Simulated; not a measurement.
# Ti2N2Br2, PBE0: a self-consistent calculation at fixed positions

Program: an electronic-structure code (development build), plane waves with its own PAW datasets. The cell is strained, with displaced atoms. It was generated, and needn't be a real material.

## Input

Lengths are in Å, energies in eV and positions fractional. Keys for the starting density, mixing and convergence are left out.

```yaml
crystal:
  lattice:
    - [3.899511, 0.020669, 0.007577]
    - [0.017627, 3.330611, -0.015234]
    - [0.016076, -0.0379, 8.397775]
  atoms:
    - { symbol: Ti, position: [0.005787, 0.479032, 0.083771] }
    - { symbol: Ti, position: [0.494148, 0.995371, 0.915831] }
    - { symbol: "N", position: [0.002586, 0.99945, 0.943967] }
    - { symbol: "N", position: [0.505079, 0.502949, 0.050823] }
    - { symbol: Br, position: [0.021617, 0.975539, 0.333746] }
    - { symbol: Br, position: [0.502185, 0.484437, 0.668189] }
kpoints:
  mp_grid: { grid: [3, 4, 1], shift: [0, 0, 0] }
magnetization:
  spin_polarized: false
scf:
  occupations: { method: fermi_dirac, width: 0.0685 }
hamiltonian:
  pseudopotentials: { kind: paw }
  xc: pbe0
basis:
  ecutwfc: 420
```

## Result

The hybrid ran on the mesh above. Its free energy and density were then corrected to a 5×5×2 mesh, by adding the change that a PBE run showed between the two meshes.

- Free energy: -11344.9500 eV per cell, -1890.8250 eV per atom (its zero depends on the PAW datasets)
- Valence electrons: 48
- k-points at the start of the run: 7
- Spin: not polarised

Electrons near each atom are the smooth valence density's integral over a sphere (radii in Å: Ti 1.40, N 1.02, Br 1.40). The spheres may overlap, only waves up to 11 Å⁻¹ are summed, and the values aren't ionic charges.

| Atom | Electrons |
|---|---|
| Ti 1 | 11.50 |
| Ti 2 | 11.57 |
| N 3 | 5.07 |
| N 4 | 5.08 |
| Br 5 | 6.09 |
| Br 6 | 6.10 |

Long-wave Fourier components of the smooth valence density, as the integral over the cell of the density times exp(-iG·r), in electrons:

| h k l | d, Å | Re | Im |
|---|---|---|---|
| 0 0 1 | 8.398 | 21.8 | 0.22 |
| 0 0 2 | 4.199 | 10.7 | 0.30 |
| 1 0 0 | 3.899 | -0.04 | -1.07 |
| 1 0 1 | 3.542 | -0.47 | -12.1 |
| 1 0 -1 | 3.531 | 0.35 | 11.5 |
| 0 1 0 | 3.330 | 0.04 | -0.52 |
| 0 1 -1 | 3.106 | -0.12 | -5.03 |
| 0 1 1 | 3.086 | 0.09 | 3.70 |
| 1 0 2 | 2.863 | 0.39 | -3.48 |
| 1 0 -2 | 2.852 | -0.47 | 3.40 |
| 0 0 3 | 2.799 | 8.52 | 0.09 |
| 0 1 -2 | 2.621 | 1.23 | -18.8 |
| 0 1 2 | 2.598 | -1.36 | 17.9 |
| 1 1 0 | 2.546 | -2.42 | -0.99 |

This state isn't known to be the ground state.
